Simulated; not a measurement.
# O7Pr4, a composed functional: a self-consistent calculation at fixed positions

Program: an electronic-structure code (development build), plane waves with its own PAW datasets. The system is an isolated atom, molecule or cluster in a periodic box.

## Input

Lengths are in Å, energies in eV and positions fractional. Keys for the starting density, mixing and convergence are left out.

```yaml
crystal:
  lattice:
    - [17.789864, 0.0, 0.0]
    - [0.0, 17.789864, 0.0]
    - [0.0, 0.0, 17.789864]
  atoms:
    - { symbol: O, position: [0.5, 0.5, 0.5] }
    - { symbol: Pr, position: [0.500022073, 0.627425791, 0.533663524] }
    - { symbol: Pr, position: [0.389657029, 0.436267989, 0.533663524] }
    - { symbol: Pr, position: [0.610387117, 0.436267989, 0.533663524] }
    - { symbol: O, position: [0.389657029, 0.436267989, 0.402709271] }
    - { symbol: Pr, position: [0.5, 0.5, 0.369045746] }
    - { symbol: O, position: [0.389634956, 0.691157803, 0.5] }
    - { symbol: O, position: [0.500022073, 0.627425791, 0.402709271] }
    - { symbol: O, position: [0.610365044, 0.691157803, 0.5] }
    - { symbol: O, position: [0.720730088, 0.5, 0.5] }
    - { symbol: O, position: [0.610387117, 0.436267989, 0.402709271] }
kpoints:
  mp_grid: { grid: [1, 1, 1], shift: [0.0, 0.0, 0.0] }
magnetization:
  spin_polarized: false
scf:
  occupations: { method: fermi_dirac }
  lower_state_search: "off"
hamiltonian:
  pseudopotentials: { kind: paw }
  xc:
    exchange: { pbe: { weight: 1.0, kappa: 0.674, mu: 0.1933 } }
    correlation: lda
basis:
  ecutwfc: 420
```

## Result

- Free energy: -31891.6976 eV per cell, -2899.2452 eV per atom (its zero depends on the PAW datasets)
- Energy extrapolated to zero smearing: -31890.8573 eV per cell
- Valence electrons: 94
- k-points at the start of the run: 1
- Spin: not polarised

Electrons near each atom are the smooth valence density's integral over a sphere (radii in Å: O 0.95, Pr 1.40). The spheres may overlap, only waves up to 11 Å⁻¹ are summed, and the values aren't ionic charges.

| Atom | Electrons |
|---|---|
| O 1 | 5.71 |
| Pr 2 | 10.44 |
| Pr 3 | 10.45 |
| Pr 4 | 10.44 |
| O 5 | 5.52 |
| Pr 6 | 10.42 |
| O 7 | 5.34 |
| O 8 | 5.46 |
| O 9 | 5.32 |
| O 10 | 5.33 |
| O 11 | 5.49 |

Long-wave Fourier components of the smooth valence density, as its integral over the cell times exp(-iG·r), in electrons:

| h k l | d, Å | Re | Im |
|---|---|---|---|
| 0 0 1 | 17.790 | -84.3 | -12.2 |
| 0 1 0 | 17.790 | -75.7 | 10.8 |
| 1 0 0 | 17.790 | -75.6 | 6.24 |
| 0 1 1 | 12.579 | 67.0 | 0.68 |
| 0 1 -1 | 12.579 | 67.2 | -22.3 |
| 1 0 1 | 12.579 | 67.0 | 5.25 |
| 1 0 -1 | 12.579 | 67.1 | -17.6 |
| 1 1 0 | 12.579 | 60.4 | -17.3 |
| 1 -1 0 | 12.579 | 60.3 | 4.84 |
| 1 1 1 | 10.271 | -52.9 | 6.22 |
| 1 1 -1 | 10.271 | -52.7 | 27.7 |
| 1 -1 1 | 10.271 | -52.6 | -15.4 |
| 1 -1 -1 | 10.271 | -52.9 | 6.10 |
| 0 0 2 | 8.895 | 60.6 | 15.1 |

This state isn't known to be the ground state.
